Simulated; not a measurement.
# VZnZr2O6, a composed functional +U: a self-consistent calculation at fixed positions

Program: an electronic-structure code (development build), plane waves with its own PAW datasets. The cell is a known structure type with other elements put in, at an estimated volume. It was generated, and needn't be a real material.

## Input

Lengths are in Å, energies in eV and positions fractional. Keys for the starting density, mixing and convergence are left out.

```yaml
crystal:
  lattice:
    - [0.0, 3.62166633, 3.62166633]
    - [3.62166633, 0.0, 3.62166633]
    - [3.62166633, 3.62166633, 0.0]
  atoms:
    - { symbol: V, position: [0.0, 0.0, 0.0] }
    - { symbol: Zn, position: [0.5, 0.5, 0.5] }
    - { symbol: Zr, position: [0.25, 0.25, 0.25] }
    - { symbol: Zr, position: [0.75, 0.75, 0.75] }
    - { symbol: O, position: [0.75, 0.25, 0.25] }
    - { symbol: O, position: [0.25, 0.75, 0.25] }
    - { symbol: O, position: [0.25, 0.75, 0.75] }
    - { symbol: O, position: [0.75, 0.25, 0.75] }
    - { symbol: O, position: [0.25, 0.25, 0.75] }
    - { symbol: O, position: [0.75, 0.75, 0.25] }
kpoints:
  mp_grid: { grid: [4, 4, 4], shift: [0.0, 0.0, 0.0] }
magnetization:
  spin_polarized: false
scf:
  occupations: { method: fermi_dirac }
  lower_state_search: "off"
hamiltonian:
  pseudopotentials: { kind: paw }
  xc: { exchange: { slater: 0.24, pbe: 0.76 }, correlation: pbe }
  hubbard:
    projectors: all-electron-ortho-atomic
    sites: [{ species: V, l: d, u: 5.36, j: 0.54 }]
basis:
  ecutwfc: 420
```

## Result

- Free energy: -17855.5644 eV per cell, -1785.5564 eV per atom (its zero depends on the PAW datasets)
- Energy extrapolated to zero smearing: -17855.4844 eV per cell
- Valence electrons: 85
- k-points at the start of the run: 8
- Spin: not polarised

Electrons near each atom are the smooth valence density's integral over a sphere (radii in Å: V 1.40, Zn 1.40, Zr 1.40, O 0.95). The spheres may overlap, only waves up to 11 Å⁻¹ are summed, and the values aren't ionic charges.

| Atom | Electrons |
|---|---|
| V 1 | 15.07 |
| Zn 2 | 14.35 |
| Zr 3 | 9.82 |
| Zr 4 | 9.82 |
| O 5 | 5.82 |
| O 6 | 5.82 |
| O 7 | 5.82 |
| O 8 | 5.82 |
| O 9 | 5.82 |
| O 10 | 5.82 |

Eigenvalues of the Hubbard occupation matrices (for one spin):

- V 1 3d: 0.34 0.34 0.34 0.34 0.34

Long-wave Fourier components of the smooth valence density, as its integral over the cell times exp(-iG·r), in electrons:

| h k l | d, Å | Re | Im |
|---|---|---|---|
| 0 0 1 | 4.182 | 0.21 | 0.00 |
| 0 1 0 | 4.182 | 0.21 | 0.00 |
| 1 0 0 | 4.182 | 0.21 | 0.00 |
| 1 1 1 | 4.182 | 0.21 | 0.00 |
| 0 1 1 | 3.622 | 14.3 | 0.00 |
| 1 0 1 | 3.622 | 14.3 | 0.00 |
| 1 1 0 | 3.622 | 14.3 | 0.00 |
| 0 1 -1 | 2.561 | 16.6 | 0.00 |
| 1 0 -1 | 2.561 | 16.6 | 0.00 |
| 1 1 2 | 2.561 | 16.6 | 0.00 |
| 1 2 1 | 2.561 | 16.6 | 0.00 |
| 1 -1 0 | 2.561 | 16.6 | 0.00 |
| 2 1 1 | 2.561 | 16.6 | 0.00 |
| 0 1 2 | 2.184 | -0.69 | 0.00 |

This state isn't known to be the ground state.
